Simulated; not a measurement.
# Ba2S6Ta2, r2SCAN: a self-consistent calculation at fixed positions

Program: an electronic-structure code (development build), plane waves with its own PAW datasets. The cell is strained, with displaced atoms. It was generated, and needn't be a real material.

## Input

Lengths are in Å, energies in eV and positions fractional. Keys for the starting density, mixing and convergence are left out.

```yaml
crystal:
  lattice:
    - [6.988274, -0.016979, 0.182693]
    - [-3.508841, 6.110463, -0.106362]
    - [0.153285, -0.014547, 5.927462]
  atoms:
    - { symbol: Ba, position: [0.294088, 0.634547, 0.740163] }
    - { symbol: Ba, position: [0.650779, 0.346355, 0.263277] }
    - { symbol: S, position: [0.151363, 0.330781, 0.245518] }
    - { symbol: S, position: [0.802963, 0.188599, 0.733164] }
    - { symbol: S, position: [0.662076, 0.844274, 0.248307] }
    - { symbol: S, position: [0.844097, 0.689902, 0.753349] }
    - { symbol: S, position: [0.18846, 0.847141, 0.238026] }
    - { symbol: S, position: [0.330521, 0.168433, 0.775241] }
    - { symbol: Ta, position: [0.970393, 0.010478, 0.025792] }
    - { symbol: Ta, position: [0.011629, 0.992848, 0.50857] }
kpoints:
  mp_grid: { grid: [3, 3, 3], shift: [0.0, 0.0, 0.0] }
magnetization:
  spin_polarized: false
scf:
  occupations: { method: fermi_dirac }
  lower_state_search: "off"
hamiltonian:
  pseudopotentials: { kind: paw }
  xc: r2scan
basis:
  ecutwfc: 500
```

## Result

- Free energy: -37268.7067 eV per cell, -3726.8707 eV per atom (its zero depends on the PAW datasets)
- Energy extrapolated to zero smearing: -37268.6765 eV per cell
- Valence electrons: 82
- k-points at the start of the run: 14
- Spin: not polarised

Electrons near each atom are the smooth valence density's integral over a sphere (radii in Å: Ba 1.40, S 1.32, Ta 1.40). The spheres may overlap, only waves up to 11 Å⁻¹ are summed, and the values aren't ionic charges.

| Atom | Electrons |
|---|---|
| Ba 1 | 7.27 |
| Ba 2 | 7.27 |
| S 3 | 5.48 |
| S 4 | 5.28 |
| S 5 | 5.51 |
| S 6 | 5.50 |
| S 7 | 5.36 |
| S 8 | 5.38 |
| Ta 9 | 11.29 |
| Ta 10 | 11.12 |

Long-wave Fourier components of the smooth valence density, as its integral over the cell times exp(-iG·r), in electrons:

| h k l | d, Å | Re | Im |
|---|---|---|---|
| 0 1 0 | 6.102 | 18.2 | -1.32 |
| 1 -1 0 | 6.072 | 17.8 | 0.47 |
| 1 0 0 | 6.048 | 19.1 | 0.15 |
| 0 0 1 | 5.921 | -0.23 | -1.12 |
| 1 -1 1 | 4.344 | -0.61 | 0.44 |
| 1 0 1 | 4.324 | 2.57 | 1.62 |
| 0 1 -1 | 4.260 | 2.64 | 1.38 |
| 0 1 1 | 4.239 | -1.33 | -2.86 |
| 1 0 -1 | 4.144 | -2.64 | 0.40 |
| 1 -1 -1 | 4.142 | 1.76 | 4.23 |
| 1 -2 0 | 3.522 | 17.0 | -0.37 |
| 1 1 0 | 3.508 | 16.7 | 2.59 |
| 2 -1 0 | 3.491 | 16.4 | 3.22 |
| 2 -1 1 | 3.078 | 1.32 | 3.82 |

This state isn't known to be the ground state.
